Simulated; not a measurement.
# Se8Lu4Hg2, BLYP: a self-consistent calculation at fixed positions

Program: an electronic-structure code (development build), plane waves with its own PAW datasets. The cell is a known structure type with other elements put in, at an estimated volume, with no exact symmetry. It was generated, and needn't be a real material.

## Input

Lengths are in Å, energies in eV and positions fractional. Keys for the starting density, mixing and convergence are left out.

```yaml
crystal:
  lattice:
    - [0.00821069, 5.80121588, 5.79207849]
    - [5.77251034, 0.00942934, 5.79085984]
    - [5.77768786, 5.80517475, 0.00425182]
  atoms:
    - { symbol: Se, position: [0.346403, 0.368961, 0.401358] }
    - { symbol: Se, position: [0.407212, 0.912011, 0.879606] }
    - { symbol: Se, position: [0.388908, 0.425967, 0.850055] }
    - { symbol: Se, position: [0.92727, 0.353974, 0.869951] }
    - { symbol: Se, position: [0.878049, 0.371591, 0.375358] }
    - { symbol: Se, position: [0.903125, 0.860409, 0.843269] }
    - { symbol: Se, position: [0.403634, 0.862208, 0.317036] }
    - { symbol: Se, position: [0.873666, 0.861982, 0.406359] }
    - { symbol: Lu, position: [0.622276, 0.601738, 0.625544] }
    - { symbol: Lu, position: [0.131206, 0.602526, 0.593145] }
    - { symbol: Lu, position: [0.617974, 0.649932, 0.100812] }
    - { symbol: Lu, position: [0.658299, 0.11561, 0.618699] }
    - { symbol: Hg, position: [0.00568, 0.969891, 0.01618] }
    - { symbol: Hg, position: [0.275936, 0.247591, 0.202933] }
kpoints:
  mp_grid: { grid: [3, 3, 3], shift: [0.0, 0.0, 0.0] }
magnetization:
  spin_polarized: false
scf:
  occupations: { method: fermi_dirac }
  lower_state_search: "off"
hamiltonian:
  pseudopotentials: { kind: paw }
  xc: blyp
basis:
  ecutwfc: 420
```

## Result

- Free energy: -130562.5806 eV per cell, -9325.8986 eV per atom (its zero depends on the PAW datasets)
- Energy extrapolated to zero smearing: -130562.5734 eV per cell
- Valence electrons: 268
- k-points at the start of the run: 14
- Spin: not polarised

Electrons near each atom are the smooth valence density's integral over a sphere (radii in Å: Se 1.40, Lu 1.40, Hg 1.40). The spheres may overlap, only waves up to 11 Å⁻¹ are summed, and the values aren't ionic charges.

| Atom | Electrons |
|---|---|
| Se 1 | 15.19 |
| Se 2 | 15.22 |
| Se 3 | 15.36 |
| Se 4 | 15.12 |
| Se 5 | 15.13 |
| Se 6 | 15.14 |
| Se 7 | 15.23 |
| Se 8 | 15.23 |
| Lu 9 | 22.89 |
| Lu 10 | 23.02 |
| Lu 11 | 22.96 |
| Lu 12 | 22.88 |
| Hg 13 | 18.60 |
| Hg 14 | 18.68 |

Long-wave Fourier components of the smooth valence density, as its integral over the cell times exp(-iG·r), in electrons:

| h k l | d, Å | Re | Im |
|---|---|---|---|
| 1 1 1 | 6.690 | -23.9 | -21.6 |
| 0 0 1 | 6.683 | -13.3 | 16.0 |
| 1 0 0 | 6.677 | -12.7 | 12.6 |
| 0 1 0 | 6.675 | -16.1 | 17.6 |
| 1 0 1 | 5.798 | -15.5 | -5.11 |
| 1 1 0 | 5.789 | -5.60 | 5.27 |
| 0 1 1 | 5.771 | 14.9 | -1.65 |
| 2 1 1 | 4.099 | 31.0 | -17.8 |
| 1 1 2 | 4.095 | 24.2 | 9.39 |
| 0 1 -1 | 4.095 | 31.7 | 11.3 |
| 1 2 1 | 4.088 | 24.6 | -15.7 |
| 1 0 -1 | 4.086 | 25.2 | -12.0 |
| 1 -1 0 | 4.086 | 30.9 | 13.8 |
| 2 1 2 | 3.498 | 61.6 | -24.2 |

This state isn't known to be the ground state.
